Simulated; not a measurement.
# NSBH4, PBE: a self-consistent calculation at fixed positions

Program: an electronic-structure code (development build), plane waves with its own PAW datasets. The system is an isolated atom, molecule or cluster in a periodic box.

## Input

Lengths are in Å, energies in eV and positions fractional. Keys for the starting density, mixing and convergence are left out.

```yaml
crystal:
  lattice:
    - [12.407674, 0.0, 0.0]
    - [0.0, 9.956516, 0.0]
    - [0.0, 0.0, 12.562075]
  atoms:
    - { symbol: "N", position: [0.555310856, 0.443240561, 0.515147387], spin: 0.3333 }
    - { symbol: S, position: [0.614366184, 0.570601231, 0.440363439], spin: 0.3333 }
    - { symbol: B, position: [0.444711051, 0.497695828, 0.563265431], spin: 0.3333 }
    - { symbol: H, position: [0.603727686, 0.429398769, 0.581777239], spin: 0.0 }
    - { symbol: H, position: [0.632187514, 0.499840432, 0.350989681], spin: 0.0 }
    - { symbol: H, position: [0.44527367, 0.546205994, 0.649010319], spin: 0.0 }
    - { symbol: H, position: [0.367812486, 0.500400785, 0.510442249], spin: 0.0 }
kpoints:
  mp_grid: { grid: [1, 1, 1], shift: [0.0, 0.0, 0.0] }
magnetization:
  spin_polarized: true
scf:
  occupations: { method: fermi_dirac }
hamiltonian:
  pseudopotentials: { kind: paw }
  xc: pbe
basis:
  ecutwfc: 420
total_charge: -1
```

## Result

- Free energy: -1506.3948 eV per cell, -215.1993 eV per atom (its zero depends on the PAW datasets)
- Energy extrapolated to zero smearing: -1506.3143 eV per cell
- Valence electrons: 19
- k-points at the start of the run: 1
- Spin: collinear
- Total spin moment of the cell: about 0.5 μB

Electrons near each atom are the smooth valence density's integral over a sphere (radii in Å: N 1.02, S 1.32, B 1.15, H 0.66). The spheres may overlap, only waves up to 11 Å⁻¹ are summed, and the values aren't ionic charges. The spin moments are the program's own, from other spheres that don't overlap.

| Atom | Electrons | Spin moment, μB |
|---|---|---|
| N 1 | 5.21 | 0.00 |
| S 2 | 5.75 | 0.01 |
| B 3 | 3.36 | 0.04 |
| H 4 | 0.93 | 0.00 |
| H 5 | 0.78 | 0.00 |
| H 6 | 0.81 | 0.00 |
| H 7 | 0.82 | 0.00 |

Long-wave Fourier components of the smooth valence density, as its integral over the cell times exp(-iG·r), in electrons:

| h k l | d, Å | Re | Im |
|---|---|---|---|
| 0 0 1 | 12.562 | -16.1 | 0.02 |
| 1 0 0 | 12.408 | -14.9 | 4.68 |
| 0 1 0 | 9.957 | -16.3 | 0.59 |
| 1 0 1 | 8.828 | 15.4 | -4.65 |
| 1 0 -1 | 8.828 | 10.9 | -3.50 |
| 0 1 1 | 7.803 | 15.3 | -0.47 |
| 0 1 -1 | 7.803 | 13.3 | -0.11 |
| 1 1 0 | 7.766 | 12.5 | -3.92 |
| 1 -1 0 | 7.766 | 13.9 | -3.76 |
| 1 1 1 | 6.605 | -13.7 | 4.59 |
| 1 1 -1 | 6.605 | -8.36 | 1.85 |
| 1 -1 1 | 6.605 | -13.4 | 3.41 |
| 1 -1 -1 | 6.605 | -10.9 | 3.64 |
| 0 0 2 | 6.281 | 10.9 | -0.10 |

This state isn't known to be the ground state.
